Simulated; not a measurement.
# Hf2SnCl6, r2SCAN: a self-consistent calculation at fixed positions

Program: an electronic-structure code (development build), plane waves with its own PAW datasets. The cell is a known structure type with other elements put in, at an estimated volume. It was generated, and needn't be a real material.

## Input

Lengths are in Å, energies in eV and positions fractional. Keys for the starting density, mixing and convergence are left out.

```yaml
crystal:
  lattice:
    - [0.0, 4.69785, 4.69785]
    - [4.69785, 0.0, 4.69785]
    - [4.69785, 4.69785, 0.0]
  atoms:
    - { symbol: Hf, position: [0.25, 0.25, 0.25] }
    - { symbol: Hf, position: [0.75, 0.75, 0.75] }
    - { symbol: Sn, position: [0.0, 0.0, 0.0] }
    - { symbol: Cl, position: [0.755, 0.245, 0.245] }
    - { symbol: Cl, position: [0.245, 0.755, 0.245] }
    - { symbol: Cl, position: [0.245, 0.755, 0.755] }
    - { symbol: Cl, position: [0.755, 0.245, 0.755] }
    - { symbol: Cl, position: [0.245, 0.245, 0.755] }
    - { symbol: Cl, position: [0.755, 0.755, 0.245] }
kpoints:
  mp_grid: { grid: [4, 4, 4], shift: [0.0, 0.0, 0.0] }
magnetization:
  spin_polarized: false
scf:
  occupations: { method: fermi_dirac }
  lower_state_search: "off"
hamiltonian:
  pseudopotentials: { kind: paw }
  xc: r2scan
basis:
  ecutwfc: 500
```

## Result

- Free energy: -44004.4806 eV per cell, -4889.3867 eV per atom (its zero depends on the PAW datasets)
- Energy extrapolated to zero smearing: -44004.2897 eV per cell
- Valence electrons: 108
- k-points at the start of the run: 8
- Spin: not polarised

Electrons near each atom are the smooth valence density's integral over a sphere (radii in Å: Hf 1.40, Sn 1.40, Cl 1.28). The spheres may overlap, only waves up to 11 Å⁻¹ are summed, and the values aren't ionic charges.

| Atom | Electrons |
|---|---|
| Hf 1 | 23.56 |
| Hf 2 | 23.56 |
| Sn 3 | 12.85 |
| Cl 4 | 6.31 |
| Cl 5 | 6.31 |
| Cl 6 | 6.31 |
| Cl 7 | 6.31 |
| Cl 8 | 6.31 |
| Cl 9 | 6.31 |

Long-wave Fourier components of the smooth valence density, as its integral over the cell times exp(-iG·r), in electrons:

| h k l | d, Å | Re | Im |
|---|---|---|---|
| 0 0 1 | 5.425 | 12.4 | 0.00 |
| 0 1 0 | 5.425 | 12.4 | 0.00 |
| 1 0 0 | 5.425 | 12.4 | 0.00 |
| 1 1 1 | 5.425 | 12.4 | 0.00 |
| 0 1 1 | 4.698 | -21.5 | 0.00 |
| 1 0 1 | 4.698 | -21.5 | 0.00 |
| 1 1 0 | 4.698 | -21.5 | 0.00 |
| 0 1 -1 | 3.322 | 37.5 | 0.00 |
| 1 0 -1 | 3.322 | 37.5 | 0.00 |
| 1 1 2 | 3.322 | 37.5 | 0.00 |
| 1 2 1 | 3.322 | 37.5 | 0.00 |
| 1 -1 0 | 3.322 | 37.5 | 0.00 |
| 2 1 1 | 3.322 | 37.5 | 0.00 |
| 1 2 2 | 2.833 | 7.44 | 0.00 |

This state isn't known to be the ground state.
